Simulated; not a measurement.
# Nd2O2, PBE +U: a self-consistent calculation at fixed positions

Program: an electronic-structure code (development build), plane waves with its own PAW datasets. The cell is a known structure type with other elements put in, at an estimated volume. It was generated, and needn't be a real material.

## Input

Lengths are in Å, energies in eV and positions fractional. Keys for the starting density, mixing and convergence are left out.

```yaml
crystal:
  lattice:
    - [5.26156677, 2.63078338, 2.63078338]
    - [2.63078338, 5.26156677, 2.63078338]
    - [2.63078338, 2.63078338, 5.26156677]
  atoms:
    - { symbol: Nd, position: [0.0, 0.0, 0.0], spin: 4.0 }
    - { symbol: Nd, position: [0.5, 0.5, 0.5], spin: 4.0 }
    - { symbol: O, position: [0.25, 0.25, 0.25] }
    - { symbol: O, position: [0.75, 0.75, 0.75] }
kpoints:
  mp_grid: { grid: [6, 6, 6], shift: [0.5, 0.5, 0.5] }
magnetization:
  spin_polarized: true
scf:
  occupations: { method: fermi_dirac, width: 0.0437 }
hamiltonian:
  pseudopotentials: { kind: paw }
  xc: pbe
  hubbard:
    projectors: all-electron-ortho-atomic
    sites: [{ species: Nd, l: f, u_eff: 2.46 }]
basis:
  ecutwfc: 420
```

## Result

- Free energy: -15801.8709 eV per cell, -3950.4677 eV per atom (its zero depends on the PAW datasets)
- Energy extrapolated to zero smearing: -15801.8570 eV per cell
- Valence electrons: 40
- k-points at the start of the run: 108 (the crystal's symmetry wasn't imposed)
- Spin: collinear
- Total spin moment of the cell: about 7.3 μB

Electrons near each atom are the smooth valence density's integral over a sphere (radii in Å: Nd 1.40, O 0.95). The spheres may overlap, only waves up to 11 Å⁻¹ are summed, and the values aren't ionic charges. The spin moments are the program's own, from other spheres that don't overlap.

| Atom | Electrons | Spin moment, μB |
|---|---|---|
| Nd 1 | 11.58 | 3.35 |
| Nd 2 | 11.58 | 3.35 |
| O 3 | 5.58 | -0.05 |
| O 4 | 5.58 | -0.05 |

Long-wave Fourier components of the smooth valence density, as its integral over the cell times exp(-iG·r), in electrons:

| h k l | d, Å | Re | Im |
|---|---|---|---|
| 0 1 1 | 3.038 | 4.37 | 0.00 |
| 1 0 1 | 3.038 | 4.37 | 0.00 |
| 1 1 0 | 3.038 | 4.37 | 0.00 |
| 2 2 2 | 3.038 | 4.38 | 0.00 |
| 1 1 2 | 2.631 | 19.3 | 0.00 |
| 1 2 1 | 2.631 | 19.3 | 0.00 |
| 2 1 1 | 2.631 | 19.3 | 0.00 |
| 0 1 -1 | 1.860 | 10.6 | 0.00 |
| 1 0 -1 | 1.860 | 10.6 | 0.00 |
| 1 -1 0 | 1.860 | 10.6 | 0.00 |
| 2 3 3 | 1.860 | 10.6 | 0.00 |
| 3 2 3 | 1.860 | 10.6 | 0.00 |
| 3 3 2 | 1.860 | 10.6 | 0.00 |
| 0 2 0 | 1.586 | -1.03 | 0.00 |

This state isn't known to be the ground state. An open f shell has many self-consistent states, and a run often ends in a higher one.
